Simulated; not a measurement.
# F6NiHf, r2SCAN +U: a self-consistent calculation at fixed positions

Program: an electronic-structure code (development build), plane waves with its own PAW datasets. The cell is a known structure type with other elements put in, at an estimated volume. It was generated, and needn't be a real material.

## Input

Lengths are in Å, energies in eV and positions fractional. Keys for the starting density, mixing and convergence are left out.

```yaml
crystal:
  lattice:
    - [0.0, 3.964934, 3.964934]
    - [3.964934, 0.0, 3.964934]
    - [3.964934, 3.964934, 0.0]
  atoms:
    - { symbol: F, position: [0.24491, 0.24491, 0.75509] }
    - { symbol: F, position: [0.75509, 0.75509, 0.24491] }
    - { symbol: F, position: [0.75509, 0.24491, 0.24491] }
    - { symbol: F, position: [0.24491, 0.75509, 0.75509] }
    - { symbol: F, position: [0.24491, 0.75509, 0.24491] }
    - { symbol: F, position: [0.75509, 0.24491, 0.75509] }
    - { symbol: Ni, position: [0.5, 0.5, 0.5] }
    - { symbol: Hf, position: [0.0, 0.0, 0.0] }
kpoints:
  mp_grid: { grid: [4, 4, 4], shift: [0.0, 0.0, 0.0] }
magnetization:
  spin_polarized: true
scf:
  occupations: { method: fermi_dirac, width: 0.0101 }
hamiltonian:
  pseudopotentials: { kind: paw }
  xc: r2scan
  hubbard:
    projectors: all-electron-ortho-atomic
    sites:
      - { species: Ni, l: d, u_eff: 3.29 }
      - { species: F, l: p, u_eff: 0.0 }
    v: [{ species: [Ni, F], l: [d, p], v: 0.46, r_cut: 2.427 }]
basis:
  ecutwfc: 500
```

## Result

- Free energy: -26445.9520 eV per cell, -3305.7440 eV per atom (its zero depends on the PAW datasets)
- Energy extrapolated to zero smearing: -26445.9520 eV per cell
- Valence electrons: 86
- k-points at the start of the run: 36 (the crystal's symmetry wasn't imposed)
- Spin: collinear
- Total spin moment of the cell: about 2.0 μB

Electrons near each atom are the smooth valence density's integral over a sphere (radii in Å: F 0.96, Ni 1.38, Hf 1.40). The spheres may overlap, only waves up to 11 Å⁻¹ are summed, and the values aren't ionic charges. The spin moments are the program's own, from other spheres that don't overlap.

| Atom | Electrons | Spin moment, μB |
|---|---|---|
| F 1 | 6.82 | 0.02 |
| F 2 | 6.82 | 0.02 |
| F 3 | 6.82 | 0.02 |
| F 4 | 6.82 | 0.02 |
| F 5 | 6.82 | 0.02 |
| F 6 | 6.82 | 0.02 |
| Ni 7 | 17.32 | 1.78 |
| Hf 8 | 24.91 | 0.01 |

Long-wave Fourier components of the smooth valence density, as its integral over the cell times exp(-iG·r), in electrons:

| h k l | d, Å | Re | Im |
|---|---|---|---|
| 0 0 1 | 4.578 | 6.89 | 0.00 |
| 0 1 0 | 4.578 | 6.89 | 0.00 |
| 1 0 0 | 4.578 | 6.89 | 0.00 |
| 1 1 1 | 4.578 | 6.89 | 0.00 |
| 0 1 1 | 3.965 | 47.0 | 0.00 |
| 1 0 1 | 3.965 | 47.0 | 0.00 |
| 1 1 0 | 3.965 | 47.0 | 0.00 |
| 1 1 2 | 2.804 | 18.9 | 0.00 |
| 1 2 1 | 2.804 | 18.9 | 0.00 |
| 1 -1 0 | 2.804 | 18.9 | 0.00 |
| 2 1 1 | 2.804 | 18.9 | 0.00 |
| 0 1 -1 | 2.804 | 18.9 | 0.00 |
| 1 0 -1 | 2.804 | 18.9 | 0.00 |
| 0 1 2 | 2.391 | 2.48 | 0.00 |

This state isn't known to be the ground state.
